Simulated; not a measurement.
# NbLiK2F6, r2SCAN: a self-consistent calculation at fixed positions

Program: an electronic-structure code (development build), plane waves with its own PAW datasets. The cell is a known structure type with other elements put in, at an estimated volume. It was generated, and needn't be a real material.

## Input

Lengths are in Å, energies in eV and positions fractional. Keys for the starting density, mixing and convergence are left out.

```yaml
crystal:
  lattice:
    - [0.0, 4.13815107, 4.13815107]
    - [4.13815107, 0.0, 4.13815107]
    - [4.13815107, 4.13815107, 0.0]
  atoms:
    - { symbol: Nb, position: [0.0, 0.0, 0.0], spin: 2.0 }
    - { symbol: Li, position: [0.5, 0.5, 0.5] }
    - { symbol: K, position: [0.25, 0.25, 0.25] }
    - { symbol: K, position: [0.75, 0.75, 0.75] }
    - { symbol: F, position: [0.747695162, 0.252304838, 0.252304838] }
    - { symbol: F, position: [0.252304838, 0.747695162, 0.747695162] }
    - { symbol: F, position: [0.252304838, 0.747695162, 0.252304838] }
    - { symbol: F, position: [0.747695162, 0.252304838, 0.747695162] }
    - { symbol: F, position: [0.252304838, 0.252304838, 0.747695162] }
    - { symbol: F, position: [0.747695162, 0.747695162, 0.252304838] }
kpoints:
  mp_grid: { grid: [4, 4, 4], shift: [0.0, 0.0, 0.0] }
magnetization:
  spin_polarized: true
scf:
  occupations: { method: fermi_dirac }
hamiltonian:
  pseudopotentials: { kind: paw }
  xc: r2scan
basis:
  ecutwfc: 500
```

## Result

- Free energy: -12725.6315 eV per cell, -1272.5632 eV per atom (its zero depends on the PAW datasets)
- Energy extrapolated to zero smearing: -12725.6140 eV per cell
- Valence electrons: 76
- k-points at the start of the run: 36 (the crystal's symmetry wasn't imposed)
- Spin: collinear
- Total spin moment of the cell: about 2.0 μB

Electrons near each atom are the smooth valence density's integral over a sphere (radii in Å: Nb 1.40, Li 1.40, K 1.40, F 0.96). The spheres may overlap, only waves up to 11 Å⁻¹ are summed, and the values aren't ionic charges. The spin moments are the program's own, from other spheres that don't overlap.

| Atom | Electrons | Spin moment, μB |
|---|---|---|
| Nb 1 | 11.49 | 1.02 |
| Li 2 | 3.26 | 0.00 |
| K 3 | 7.82 | 0.00 |
| K 4 | 7.82 | 0.00 |
| F 5 | 6.75 | 0.03 |
| F 6 | 6.75 | 0.03 |
| F 7 | 6.75 | 0.03 |
| F 8 | 6.75 | 0.03 |
| F 9 | 6.75 | 0.03 |
| F 10 | 6.75 | 0.03 |

Long-wave Fourier components of the smooth valence density, as its integral over the cell times exp(-iG·r), in electrons:

| h k l | d, Å | Re | Im |
|---|---|---|---|
| 0 0 1 | 4.778 | 6.67 | 0.00 |
| 0 1 0 | 4.778 | 6.73 | 0.00 |
| 1 0 0 | 4.778 | 6.67 | 0.00 |
| 1 1 1 | 4.778 | 6.67 | 0.00 |
| 0 1 1 | 4.138 | 10.8 | 0.00 |
| 1 0 1 | 4.138 | 10.8 | 0.00 |
| 1 1 0 | 4.138 | 10.8 | 0.00 |
| 1 2 1 | 2.926 | 7.43 | 0.00 |
| 2 1 1 | 2.926 | 7.25 | 0.00 |
| 0 1 -1 | 2.926 | 7.43 | 0.00 |
| 1 0 -1 | 2.926 | 7.25 | 0.00 |
| 1 1 2 | 2.926 | 7.25 | 0.00 |
| 1 -1 0 | 2.926 | 7.43 | 0.00 |
| 0 1 2 | 2.495 | 3.82 | 0.00 |

This state isn't known to be the ground state.
